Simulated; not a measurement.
# Tm2SO2, a composed functional: a self-consistent calculation at fixed positions

Program: an electronic-structure code (development build), plane waves with its own PAW datasets. The cell matches entry 4124661 of the Crystallography Open Database, at 0.993 times its volume per atom.

## Input

Lengths are in Å, energies in eV and positions fractional. Keys for the starting density, mixing and convergence are left out.

```yaml
crystal:
  lattice:
    - [3.737795, 0.0, 0.0]
    - [-1.868898, 3.237028, 0.0]
    - [0.0, 0.0, 6.521939]
  atoms:
    - { symbol: Tm, position: [0.3333, 0.6667, 0.29] }
    - { symbol: Tm, position: [0.6667, 0.3333, 0.71] }
    - { symbol: S, position: [0.0, 0.0, 0.0] }
    - { symbol: O, position: [0.3333, 0.6667, 0.64] }
    - { symbol: O, position: [0.6667, 0.3333, 0.36] }
kpoints:
  mp_grid: { grid: [6, 6, 3], shift: [0.0, 0.0, 0.0] }
magnetization:
  spin_polarized: false
scf:
  occupations: { method: fermi_dirac }
hamiltonian:
  pseudopotentials: { kind: paw }
  xc: { exchange: r2scan, correlation: pbe }
basis:
  ecutwfc: 500
```

## Result

- Free energy: -27892.7326 eV per cell, -5578.5465 eV per atom (its zero depends on the PAW datasets)
- Energy extrapolated to zero smearing: -27892.4292 eV per cell
- Valence electrons: 64
- k-points at the start of the run: 34
- Spin: not polarised

Electrons near each atom are the smooth valence density's integral over a sphere (radii in Å: Tm 1.40, S 1.32, O 0.95). The spheres may overlap, only waves up to 11 Å⁻¹ are summed, and the values aren't ionic charges.

| Atom | Electrons |
|---|---|
| Tm 1 | 20.98 |
| Tm 2 | 20.98 |
| S 3 | 5.40 |
| O 4 | 5.79 |
| O 5 | 5.79 |

Long-wave Fourier components of the smooth valence density, as its integral over the cell times exp(-iG·r), in electrons:

| h k l | d, Å | Re | Im |
|---|---|---|---|
| 0 0 1 | 6.522 | -12.4 | 0.00 |
| 0 0 2 | 3.261 | -27.5 | 0.00 |
| 1 0 0 | 3.237 | -18.2 | 0.00 |
| 0 1 0 | 3.237 | -18.2 | 0.00 |
| 1 -1 0 | 3.237 | -18.2 | 0.00 |
| 1 0 1 | 2.900 | -10.5 | 0.00 |
| 1 0 -1 | 2.900 | 29.0 | 0.00 |
| 0 1 1 | 2.900 | 29.0 | 0.00 |
| 0 1 -1 | 2.900 | -10.5 | 0.00 |
| 1 -1 1 | 2.900 | 29.0 | 0.00 |
| 1 -1 -1 | 2.900 | -10.5 | 0.00 |
| 0 1 2 | 2.297 | 8.77 | 0.00 |
| 0 1 -2 | 2.297 | 18.2 | 0.00 |
| 1 0 2 | 2.297 | 18.2 | 0.00 |

This state isn't known to be the ground state.
